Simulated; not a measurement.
# Sr11S12, PBE: a self-consistent calculation at fixed positions

Program: an electronic-structure code (development build), plane waves with its own PAW datasets. The cell is a crystal's, with a point defect. It was generated, and needn't be a real material.

## Input

Lengths are in Å, energies in eV and positions fractional. Keys for the starting density, mixing and convergence are left out.

```yaml
crystal:
  lattice:
    - [0.0, 5.99747952, 5.99747952]
    - [5.99747952, 0.0, 5.99747952]
    - [8.99621928, 8.99621928, 0.0]
  atoms:
    - { symbol: Sr, position: [0.0, 0.0, 0.333333333] }
    - { symbol: Sr, position: [0.0, 0.0, 0.666666667] }
    - { symbol: Sr, position: [0.0, 0.5, 0.0] }
    - { symbol: Sr, position: [0.0, 0.5, 0.333333333] }
    - { symbol: Sr, position: [0.0, 0.5, 0.666666667] }
    - { symbol: Sr, position: [0.5, 0.0, 0.0] }
    - { symbol: Sr, position: [0.5, 0.0, 0.333333333] }
    - { symbol: Sr, position: [0.5, 0.0, 0.666666667] }
    - { symbol: Sr, position: [0.5, 0.5, 0.0] }
    - { symbol: Sr, position: [0.5, 0.5, 0.333333333] }
    - { symbol: Sr, position: [0.5, 0.5, 0.666666667] }
    - { symbol: S, position: [0.25, 0.25, 0.166666667] }
    - { symbol: S, position: [0.25, 0.25, 0.5] }
    - { symbol: S, position: [0.25, 0.25, 0.833333333], spin: 0.3333 }
    - { symbol: S, position: [0.25, 0.75, 0.166666667], spin: 0.3333 }
    - { symbol: S, position: [0.25, 0.75, 0.5] }
    - { symbol: S, position: [0.25, 0.75, 0.833333333], spin: 0.3333 }
    - { symbol: S, position: [0.75, 0.25, 0.166666667], spin: 0.3333 }
    - { symbol: S, position: [0.75, 0.25, 0.5] }
    - { symbol: S, position: [0.75, 0.25, 0.833333333], spin: 0.3333 }
    - { symbol: S, position: [0.75, 0.75, 0.166666667], spin: 0.3333 }
    - { symbol: S, position: [0.75, 0.75, 0.5] }
    - { symbol: S, position: [0.75, 0.75, 0.833333333] }
kpoints:
  mp_grid: { grid: [3, 3, 2], shift: [0.0, 0.0, 0.0] }
magnetization:
  spin_polarized: true
scf:
  occupations: { method: fermi_dirac, width: 0.0599 }
hamiltonian:
  pseudopotentials: { kind: paw }
  xc: pbe
basis:
  ecutwfc: 420
```

## Result

- Free energy: -49855.6356 eV per cell, -2167.6363 eV per atom (its zero depends on the PAW datasets)
- Energy extrapolated to zero smearing: -49855.5553 eV per cell
- Valence electrons: 182
- k-points at the start of the run: 8
- Spin: collinear
- Total spin moment of the cell: about 1.4 μB

Electrons near each atom are the smooth valence density's integral over a sphere (radii in Å: Sr 1.40, S 1.32). The spheres may overlap, only waves up to 11 Å⁻¹ are summed, and the values aren't ionic charges. The spin moments are the program's own, from other spheres that don't overlap.

| Atom | Electrons | Spin moment, μB |
|---|---|---|
| Sr 1 | 8.04 | 0.00 |
| Sr 2 | 8.04 | 0.00 |
| Sr 3 | 8.04 | 0.00 |
| Sr 4 | 8.04 | 0.00 |
| Sr 5 | 8.04 | 0.00 |
| Sr 6 | 8.04 | 0.00 |
| Sr 7 | 8.04 | 0.00 |
| Sr 8 | 8.04 | 0.00 |
| Sr 9 | 8.04 | 0.00 |
| Sr 10 | 8.05 | 0.01 |
| Sr 11 | 8.05 | 0.01 |
| S 12 | 5.37 | 0.01 |
| S 13 | 5.37 | 0.02 |
| S 14 | 5.27 | 0.17 |
| S 15 | 5.27 | 0.17 |
| S 16 | 5.36 | 0.04 |
| S 17 | 5.27 | 0.17 |
| S 18 | 5.27 | 0.17 |
| S 19 | 5.36 | 0.04 |
| S 20 | 5.27 | 0.17 |
| S 21 | 5.27 | 0.17 |
| S 22 | 5.37 | 0.02 |
| S 23 | 5.37 | 0.01 |

Long-wave Fourier components of the smooth valence density, as its integral over the cell times exp(-iG·r), in electrons:

| h k l | d, Å | Re | Im |
|---|---|---|---|
| 0 0 1 | 10.388 | -9.05 | 0.00 |
| 1 1 1 | 7.345 | -8.36 | 0.00 |
| 0 1 0 | 6.925 | -8.21 | 0.00 |
| 0 1 1 | 6.925 | -8.19 | 0.00 |
| 1 0 0 | 6.925 | -8.21 | 0.00 |
| 1 0 1 | 6.925 | -8.19 | 0.00 |
| 1 1 2 | 5.997 | -7.76 | 0.00 |
| 1 1 0 | 5.997 | -7.74 | 0.00 |
| 0 0 2 | 5.194 | -7.25 | 0.00 |
| 0 1 2 | 5.039 | -7.07 | 0.00 |
| 0 1 -1 | 5.039 | -7.06 | 0.00 |
| 1 0 2 | 5.039 | -7.07 | 0.00 |
| 1 0 -1 | 5.039 | -7.06 | 0.00 |
| 1 -1 0 | 4.241 | -6.28 | 0.00 |

This state isn't known to be the ground state.
